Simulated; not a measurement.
# Ni2Ti2O6, PBE +U: a self-consistent calculation at fixed positions

Program: an electronic-structure code (development build), plane waves with its own PAW datasets. The cell is strained, with displaced atoms. It was generated, and needn't be a real material.

## Input

Lengths are in Å, energies in eV and positions fractional. Keys for the starting density, mixing and convergence are left out.

```yaml
crystal:
  lattice:
    - [2.314113, -1.658739, -4.095168]
    - [-0.021571, 2.955395, -4.128372]
    - [3.120724, 1.648955, 4.116709]
  atoms:
    - { symbol: Ni, position: [0.32678, 0.314132, 0.014709], spin: 2.0 }
    - { symbol: Ni, position: [0.642377, 0.651706, 0.945372], spin: -2.0 }
    - { symbol: Ti, position: [0.136088, 0.128501, 0.457336], spin: 1.0 }
    - { symbol: Ti, position: [0.853475, 0.833398, 0.535402], spin: -1.0 }
    - { symbol: O, position: [0.554912, 0.958548, 0.758393] }
    - { symbol: O, position: [0.248116, 0.572549, 0.767302] }
    - { symbol: O, position: [0.959583, 0.223031, 0.751361] }
    - { symbol: O, position: [0.460422, 0.038982, 0.219689] }
    - { symbol: O, position: [0.751597, 0.422955, 0.228442] }
    - { symbol: O, position: [0.067851, 0.723975, 0.233975] }
kpoints:
  mp_grid: { grid: [4, 4, 4], shift: [0.5, 0.0, 0.5] }
magnetization:
  spin_polarized: true
scf:
  occupations: { method: fermi_dirac }
hamiltonian:
  pseudopotentials: { kind: paw }
  xc: pbe
  hubbard:
    projectors: atomic
    sites:
      - { species: Ni, l: d, u_eff: 3.06 }
      - { species: Ti, l: d, u_eff: 4.76 }
    double_counting: amf
basis:
  ecutwfc: 420
```

## Result

- Free energy: -20089.4317 eV per cell, -2008.9432 eV per atom (its zero depends on the PAW datasets)
- Energy extrapolated to zero smearing: -20089.4304 eV per cell
- Valence electrons: 96
- k-points at the start of the run: 32
- Spin: collinear
- Total spin moment of the cell: about 0.0 μB

Electrons near each atom are the smooth valence density's integral over a sphere (radii in Å: Ni 1.38, Ti 1.40, O 0.95). The spheres may overlap, only waves up to 11 Å⁻¹ are summed, and the values aren't ionic charges. The spin moments are the program's own, from other spheres that don't overlap.

| Atom | Electrons | Spin moment, μB |
|---|---|---|
| Ni 1 | 18.37 | 1.47 |
| Ni 2 | 17.96 | -1.52 |
| Ti 3 | 11.43 | -0.01 |
| Ti 4 | 11.45 | 0.05 |
| O 5 | 5.74 | 0.01 |
| O 6 | 5.70 | 0.01 |
| O 7 | 5.78 | 0.01 |
| O 8 | 5.72 | -0.01 |
| O 9 | 5.67 | -0.01 |
| O 10 | 5.71 | 0.00 |

Long-wave Fourier components of the smooth valence density, as the integral over the cell of the density times exp(-iG·r), in electrons:

| h k l | d, Å | Re | Im |
|---|---|---|---|
| 0 0 1 | 4.616 | 15.5 | 3.49 |
| 0 1 0 | 4.285 | -3.38 | -0.36 |
| 1 0 0 | 4.174 | -5.53 | -1.63 |
| 1 1 -1 | 4.113 | -11.8 | -0.72 |
| 1 0 -1 | 3.735 | -21.8 | -0.37 |
| 0 1 -1 | 3.723 | -17.6 | -1.88 |
| 1 1 0 | 3.675 | -19.3 | -2.58 |
| 0 1 1 | 2.766 | -24.5 | -3.86 |
| 1 0 1 | 2.702 | -25.7 | -4.45 |
| 1 1 -2 | 2.692 | -26.2 | -1.40 |
| 1 -1 0 | 2.585 | 24.3 | -0.25 |
| 1 2 -1 | 2.536 | 24.7 | 7.09 |
| 2 1 -1 | 2.493 | 25.8 | 6.75 |
| 1 0 -2 | 2.358 | -2.23 | 0.37 |

This state isn't known to be the ground state.
